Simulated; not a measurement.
# RuLu, r2SCAN: a self-consistent calculation at fixed positions

Program: an electronic-structure code (development build), plane waves with its own PAW datasets. The cell is a known structure type with other elements put in, at an estimated volume. It was generated, and needn't be a real material.

## Input

Lengths are in Å, energies in eV and positions fractional. Keys for the starting density, mixing and convergence are left out.

```yaml
crystal:
  lattice:
    - [3.46620492, 0.0, 0.0]
    - [0.0, 3.46620492, 0.0]
    - [0.0, 0.0, 3.46620492]
  atoms:
    - { symbol: Ru, position: [0.0, 0.0, 0.0] }
    - { symbol: Lu, position: [0.5, 0.5, 0.5] }
kpoints:
  mp_grid: { grid: [5, 5, 5], shift: [0.5, 0.5, 0.5] }
magnetization:
  spin_polarized: false
scf:
  occupations: { method: gaussian, width: 0.0738 }
  lower_state_search: "off"
hamiltonian:
  pseudopotentials: { kind: paw }
  xc: r2scan
basis:
  ecutwfc: 500
```

## Result

- Free energy: -20635.1920 eV per cell, -10317.5960 eV per atom (its zero depends on the PAW datasets)
- Energy extrapolated to zero smearing: -20635.1917 eV per cell
- Valence electrons: 41
- k-points at the start of the run: 10
- Spin: not polarised

Electrons near each atom are the smooth valence density's integral over a sphere (radii in Å: Ru 1.40, Lu 1.40). The spheres may overlap, only waves up to 11 Å⁻¹ are summed, and the values aren't ionic charges.

| Atom | Electrons |
|---|---|
| Ru 1 | 15.02 |
| Lu 2 | 22.91 |

Long-wave Fourier components of the smooth valence density, as its integral over the cell times exp(-iG·r), in electrons:

| h k l | d, Å | Re | Im |
|---|---|---|---|
| 0 0 1 | 3.466 | -7.63 | 0.00 |
| 0 1 0 | 3.466 | -7.63 | 0.00 |
| 1 0 0 | 3.466 | -7.63 | 0.00 |
| 0 1 1 | 2.451 | 22.8 | 0.00 |
| 0 1 -1 | 2.451 | 22.8 | 0.00 |
| 1 0 1 | 2.451 | 22.8 | 0.00 |
| 1 0 -1 | 2.451 | 22.8 | 0.00 |
| 1 1 0 | 2.451 | 22.8 | 0.00 |
| 1 -1 0 | 2.451 | 22.8 | 0.00 |
| 1 1 1 | 2.001 | -6.84 | 0.00 |
| 1 1 -1 | 2.001 | -6.84 | 0.00 |
| 1 -1 1 | 2.001 | -6.84 | 0.00 |
| 1 -1 -1 | 2.001 | -6.84 | 0.00 |
| 0 0 2 | 1.733 | 15.0 | 0.00 |

This state isn't known to be the ground state.
